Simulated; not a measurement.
# Br6SbNa2, PBE: a self-consistent calculation at fixed positions

Program: an electronic-structure code (development build), plane waves with its own PAW datasets. The cell is a known structure type with other elements put in, at an estimated volume. It was generated, and needn't be a real material.

## Input

Lengths are in Å, energies in eV and positions fractional. Keys for the starting density, mixing and convergence are left out.

```yaml
crystal:
  lattice:
    - [0.0, 5.13918, 5.13918]
    - [5.13918, 0.0, 5.13918]
    - [5.13918, 5.13918, 0.0]
  atoms:
    - { symbol: Br, position: [0.7514, 0.2486, 0.2486] }
    - { symbol: Br, position: [0.2486, 0.7514, 0.2486] }
    - { symbol: Br, position: [0.2486, 0.7514, 0.7514] }
    - { symbol: Br, position: [0.7514, 0.2486, 0.7514] }
    - { symbol: Br, position: [0.2486, 0.2486, 0.7514] }
    - { symbol: Br, position: [0.7514, 0.7514, 0.2486] }
    - { symbol: Sb, position: [0.0, 0.0, 0.0] }
    - { symbol: Na, position: [0.25, 0.25, 0.25] }
    - { symbol: Na, position: [0.75, 0.75, 0.75] }
kpoints:
  mp_grid: { grid: [3, 3, 3], shift: [0.0, 0.0, 0.0] }
magnetization:
  spin_polarized: false
scf:
  occupations: { method: fermi_dirac }
  lower_state_search: "off"
hamiltonian:
  pseudopotentials: { kind: paw }
  xc: pbe
basis:
  ecutwfc: 420
```

## Result

- Free energy: -26163.6776 eV per cell, -2907.0753 eV per atom (its zero depends on the PAW datasets)
- Energy extrapolated to zero smearing: -26163.6454 eV per cell
- Valence electrons: 75
- k-points at the start of the run: 4
- Spin: not polarised

Electrons near each atom are the smooth valence density's integral over a sphere (radii in Å: Br 1.40, Sb 1.40, Na 1.40). The spheres may overlap, only waves up to 11 Å⁻¹ are summed, and the values aren't ionic charges.

| Atom | Electrons |
|---|---|
| Br 1 | 6.12 |
| Br 2 | 6.12 |
| Br 3 | 6.12 |
| Br 4 | 6.12 |
| Br 5 | 6.12 |
| Br 6 | 6.12 |
| Sb 7 | 13.21 |
| Na 8 | 8.05 |
| Na 9 | 8.05 |

Long-wave Fourier components of the smooth valence density, as its integral over the cell times exp(-iG·r), in electrons:

| h k l | d, Å | Re | Im |
|---|---|---|---|
| 0 0 1 | 5.934 | 12.9 | 0.00 |
| 0 1 0 | 5.934 | 12.9 | 0.00 |
| 1 0 0 | 5.934 | 12.9 | 0.00 |
| 1 1 1 | 5.934 | 12.9 | 0.00 |
| 0 1 1 | 5.139 | 6.98 | 0.00 |
| 1 0 1 | 5.139 | 6.98 | 0.00 |
| 1 1 0 | 5.139 | 6.98 | 0.00 |
| 0 1 -1 | 3.634 | 16.3 | 0.00 |
| 1 0 -1 | 3.634 | 16.3 | 0.00 |
| 1 1 2 | 3.634 | 16.3 | 0.00 |
| 1 2 1 | 3.634 | 16.3 | 0.00 |
| 1 -1 0 | 3.634 | 16.3 | 0.00 |
| 2 1 1 | 3.634 | 16.3 | 0.00 |
| 0 1 2 | 3.099 | 8.95 | 0.00 |

This state isn't known to be the ground state.
